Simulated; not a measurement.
# Eu4O4Cl4, PBE +U: a self-consistent calculation at fixed positions

Program: an electronic-structure code (development build), plane waves with its own PAW datasets. The cell is a known structure type with other elements put in, at an estimated volume. It was generated, and needn't be a real material.

## Input

Lengths are in Å, energies in eV and positions fractional. Keys for the starting density, mixing and convergence are left out.

```yaml
crystal:
  lattice:
    - [3.9685429, 3.9685429, 0.0]
    - [3.9685429, -3.9685429, 0.0]
    - [0.0, 0.0, 7.28595681]
  atoms:
    - { symbol: Eu, position: [0.25, 0.0, 0.15763], spin: 7.0 }
    - { symbol: Eu, position: [0.75, 0.5, 0.15763], spin: 7.0 }
    - { symbol: Eu, position: [0.25, 0.5, 0.84237], spin: 7.0 }
    - { symbol: Eu, position: [0.75, 0.0, 0.84237], spin: 7.0 }
    - { symbol: O, position: [0.0, 0.75, 0.0], spin: 0.0 }
    - { symbol: O, position: [0.5, 0.25, 0.0], spin: 0.0 }
    - { symbol: O, position: [0.0, 0.25, 0.0], spin: 0.0 }
    - { symbol: O, position: [0.5, 0.75, 0.0], spin: 0.0 }
    - { symbol: Cl, position: [0.25, 0.0, 0.64087], spin: 0.0 }
    - { symbol: Cl, position: [0.75, 0.5, 0.64087], spin: 0.0 }
    - { symbol: Cl, position: [0.25, 0.5, 0.35913], spin: 0.0 }
    - { symbol: Cl, position: [0.75, 0.0, 0.35913], spin: 0.0 }
kpoints:
  mp_grid: { grid: [3, 3, 3], shift: [0.0, 0.0, 0.0] }
magnetization:
  spin_polarized: true
scf:
  occupations: { method: fermi_dirac }
  lower_state_search: full
hamiltonian:
  pseudopotentials: { kind: paw }
  xc: pbe
  hubbard:
    projectors: all-electron-ortho-atomic
    sites:
      - { species: Eu, l: f, u_eff: 6.78 }
      - { species: O, l: p, u_eff: 0.0 }
    v: [{ species: [Eu, O], l: [f, p], v: 0.51, r_cut: 2.751 }]
basis:
  ecutwfc: 420
```

## Result

- Free energy: -41671.7955 eV per cell, -3472.6496 eV per atom (its zero depends on the PAW datasets)
- Energy extrapolated to zero smearing: -41671.7953 eV per cell
- Valence electrons: 120
- k-points at the start of the run: 14 (the crystal's symmetry wasn't imposed)
- Spin: collinear
- Total spin moment of the cell: about 0.0 μB

Electrons near each atom are the smooth valence density's integral over a sphere (radii in Å: Eu 1.40, O 0.95, Cl 1.28). The spheres may overlap, only waves up to 11 Å⁻¹ are summed, and the values aren't ionic charges. The spin moments are the program's own, from other spheres that don't overlap.

| Atom | Electrons | Spin moment, μB |
|---|---|---|
| Eu 1 | 14.66 | 5.88 |
| Eu 2 | 14.66 | -5.88 |
| Eu 3 | 14.66 | 5.88 |
| Eu 4 | 14.66 | -5.88 |
| O 5 | 5.74 | 0.00 |
| O 6 | 5.74 | 0.00 |
| O 7 | 5.74 | 0.00 |
| O 8 | 5.74 | 0.00 |
| Cl 9 | 6.22 | 0.00 |
| Cl 10 | 6.22 | 0.00 |
| Cl 11 | 6.22 | 0.00 |
| Cl 12 | 6.22 | 0.00 |

Long-wave Fourier components of the smooth valence density, as its integral over the cell times exp(-iG·r), in electrons:

| h k l | d, Å | Re | Im |
|---|---|---|---|
| 0 0 1 | 7.286 | 40.1 | 0.00 |
| 0 0 2 | 3.643 | -0.73 | 0.00 |
| 1 1 1 | 3.485 | -22.5 | 0.00 |
| 1 1 -1 | 3.485 | 22.5 | 0.00 |
| 1 -1 1 | 3.485 | -22.5 | 0.00 |
| 1 -1 -1 | 3.485 | 22.5 | 0.00 |
| 0 2 0 | 2.806 | 31.0 | 0.00 |
| 2 0 0 | 2.806 | -31.0 | 0.00 |
| 1 1 2 | 2.684 | -43.1 | 0.00 |
| 1 1 -2 | 2.684 | 43.1 | 0.00 |
| 1 -1 2 | 2.684 | -43.1 | 0.00 |
| 1 -1 -2 | 2.684 | 43.1 | 0.00 |
| 0 2 1 | 2.619 | -5.34 | 0.00 |
| 0 2 -1 | 2.619 | -5.34 | 0.00 |

This state isn't known to be the ground state.
